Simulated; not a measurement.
# Au8Pb3P8, r2SCAN: a self-consistent calculation at fixed positions

Program: an electronic-structure code (development build), plane waves with its own PAW datasets. The cell is a crystal's, with a point defect. It was generated, and needn't be a real material.

## Input

Lengths are in Å, energies in eV and positions fractional. Keys for the starting density, mixing and convergence are left out.

```yaml
crystal:
  lattice:
    - [6.570443, -0.068458, -0.044502]
    - [1.702745, -5.811025, -0.068775]
    - [3.362351, -0.147975, -11.689996]
  atoms:
    - { symbol: Au, position: [0.236414, 0.554891, 0.751584] }
    - { symbol: Au, position: [0.73958, 0.548011, 0.749015] }
    - { symbol: Au, position: [0.265894, 0.446598, 0.248725] }
    - { symbol: Au, position: [0.756481, 0.454331, 0.249348] }
    - { symbol: Au, position: [0.001151, 0.994909, 0.99882] }
    - { symbol: Au, position: [0.498416, 0.995541, 0.996576] }
    - { symbol: Au, position: [0.250101, 0.003787, 0.501069] }
    - { symbol: Au, position: [0.762806, 0.995783, 0.499796] }
    - { symbol: Pb, position: [0.366816, 0.041843, 0.750892] }
    - { symbol: Pb, position: [0.857332, 0.051745, 0.750752] }
    - { symbol: Pb, position: [0.630255, 0.957328, 0.258085] }
    - { symbol: P, position: [0.120098, 0.595127, 0.959595] }
    - { symbol: P, position: [0.62432, 0.600828, 0.954284] }
    - { symbol: P, position: [0.175167, 0.404009, 0.452693] }
    - { symbol: P, position: [0.677524, 0.41098, 0.454498] }
    - { symbol: P, position: [0.383787, 0.406414, 0.0428] }
    - { symbol: P, position: [0.879355, 0.394987, 0.042681] }
    - { symbol: P, position: [0.313533, 0.608027, 0.545207] }
    - { symbol: P, position: [0.829204, 0.591426, 0.538076] }
kpoints:
  mp_grid: { grid: [3, 3, 2], shift: [0.5, 0.0, 0.5] }
magnetization:
  spin_polarized: false
scf:
  occupations: { method: fermi_dirac, width: 0.0717 }
  lower_state_search: "off"
hamiltonian:
  pseudopotentials: { kind: paw }
  xc: r2scan
basis:
  ecutwfc: 500
```

## Result

- Free energy: -147146.2731 eV per cell, -7744.5407 eV per atom (its zero depends on the PAW datasets)
- Energy extrapolated to zero smearing: -147146.2218 eV per cell
- Valence electrons: 234
- k-points at the start of the run: 9
- Spin: not polarised

Electrons near each atom are the smooth valence density's integral over a sphere (radii in Å: Au 1.40, Pb 1.40, P 1.39). The spheres may overlap, only waves up to 11 Å⁻¹ are summed, and the values aren't ionic charges.

| Atom | Electrons |
|---|---|
| Au 1 | 17.89 |
| Au 2 | 17.89 |
| Au 3 | 17.86 |
| Au 4 | 17.88 |
| Au 5 | 17.91 |
| Au 6 | 17.89 |
| Au 7 | 17.94 |
| Au 8 | 17.87 |
| Pb 9 | 11.91 |
| Pb 10 | 11.92 |
| Pb 11 | 11.84 |
| P 12 | 4.87 |
| P 13 | 4.88 |
| P 14 | 4.87 |
| P 15 | 4.81 |
| P 16 | 4.84 |
| P 17 | 4.83 |
| P 18 | 4.78 |
| P 19 | 4.91 |

Long-wave Fourier components of the smooth valence density, as its integral over the cell times exp(-iG·r), in electrons:

| h k l | d, Å | Re | Im |
|---|---|---|---|
| 0 0 1 | 11.665 | -0.21 | 13.7 |
| 1 0 1 | 6.081 | 6.98 | 7.60 |
| 1 0 0 | 6.059 | -7.38 | 8.68 |
| 0 0 2 | 5.833 | -8.81 | 2.31 |
| 0 1 0 | 5.792 | 11.8 | -1.99 |
| 0 1 1 | 5.229 | -15.6 | 11.7 |
| 0 1 -1 | 5.148 | 14.3 | -10.9 |
| 1 1 1 | 4.964 | 6.14 | 9.12 |
| 1 1 0 | 4.918 | -8.04 | 4.99 |
| 1 0 2 | 4.906 | 8.99 | -9.61 |
| 1 0 -1 | 4.872 | -8.73 | -8.46 |
| 1 1 2 | 4.283 | 7.45 | -7.11 |
| 1 1 -1 | 4.195 | -5.13 | -8.36 |
| 0 1 2 | 4.151 | 69.6 | 5.63 |

This state isn't known to be the ground state.
